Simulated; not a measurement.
# Se6Cl2Ag2V4, a composed functional: a self-consistent calculation at fixed positions

Program: an electronic-structure code (development build), plane waves with its own PAW datasets. The cell is a known structure type with other elements put in, then strained and with its atoms displaced. It was generated, and needn't be a real material.

## Input

Lengths are in Å, energies in eV and positions fractional. Keys for the starting density, mixing and convergence are left out.

```yaml
crystal:
  lattice:
    - [7.450515, -0.019621, 0.0174]
    - [-0.010105, 3.862888, -0.002523]
    - [-2.523405, 7.5e-05, 10.076489]
  atoms:
    - { symbol: Se, position: [0.027782, 0.354465, 0.138173] }
    - { symbol: Se, position: [0.934335, 0.756854, 0.858006] }
    - { symbol: Se, position: [0.231171, 0.316016, 0.660459] }
    - { symbol: Se, position: [0.824729, 0.76129, 0.353903] }
    - { symbol: Cl, position: [0.587849, 0.269484, 0.911766] }
    - { symbol: Cl, position: [0.379715, 0.72757, 0.085486] }
    - { symbol: Ag, position: [0.056094, 0.21638, 0.409646] }
    - { symbol: Ag, position: [0.974855, 0.754319, 0.581852] }
    - { symbol: Se, position: [0.709535, 0.23949, 0.601687] }
    - { symbol: Se, position: [0.29282, 0.777522, 0.391119] }
    - { symbol: V, position: [0.543276, 0.271887, 0.354869] }
    - { symbol: V, position: [0.481005, 0.727797, 0.670034] }
    - { symbol: V, position: [0.165881, 0.266506, 0.939182] }
    - { symbol: V, position: [0.825222, 0.753841, 0.090608] }
kpoints:
  mp_grid: { grid: [3, 5, 2], shift: [0.0, 0.0, 0.5] }
magnetization:
  spin_polarized: false
scf:
  occupations: { method: fermi_dirac }
  lower_state_search: "off"
hamiltonian:
  pseudopotentials: { kind: paw }
  xc: { exchange: r2scan, correlation: pbe }
basis:
  ecutwfc: 500
```

## Result

- Free energy: -61908.0309 eV per cell, -4422.0022 eV per atom (its zero depends on the PAW datasets)
- Energy extrapolated to zero smearing: -61907.6790 eV per cell
- Valence electrons: 200
- k-points at the start of the run: 15
- Spin: not polarised

Electrons near each atom are the smooth valence density's integral over a sphere (radii in Å: Se 1.40, Cl 1.28, Ag 1.40, V 1.40). The spheres may overlap, only waves up to 11 Å⁻¹ are summed, and the values aren't ionic charges.

| Atom | Electrons |
|---|---|
| Se 1 | 15.35 |
| Se 2 | 15.07 |
| Se 3 | 15.20 |
| Se 4 | 15.33 |
| Cl 5 | 6.20 |
| Cl 6 | 6.23 |
| Ag 7 | 18.29 |
| Ag 8 | 18.21 |
| Se 9 | 15.06 |
| Se 10 | 15.09 |
| V 11 | 11.58 |
| V 12 | 11.62 |
| V 13 | 11.72 |
| V 14 | 12.00 |

Long-wave Fourier components of the smooth valence density, as its integral over the cell times exp(-iG·r), in electrons:

| h k l | d, Å | Re | Im |
|---|---|---|---|
| 0 0 1 | 10.082 | -33.8 | -1.22 |
| 1 0 0 | 7.231 | 41.2 | -0.30 |
| 1 0 -1 | 6.688 | 0.96 | 8.22 |
| 1 0 1 | 5.303 | 7.36 | -5.09 |
| 0 0 2 | 5.041 | 16.3 | 1.00 |
| 1 0 -2 | 4.700 | 9.21 | -2.06 |
| 0 1 0 | 3.863 | -9.54 | 3.83 |
| 1 0 2 | 3.735 | 19.9 | -0.09 |
| 2 0 -1 | 3.698 | -3.24 | 5.24 |
| 2 0 0 | 3.616 | 13.2 | 4.67 |
| 0 1 -1 | 3.609 | -8.20 | 1.92 |
| 0 1 1 | 3.606 | -7.40 | -1.35 |
| 1 -1 0 | 3.415 | 17.3 | -0.65 |
| 1 1 0 | 3.400 | -20.3 | 12.0 |

This state isn't known to be the ground state.
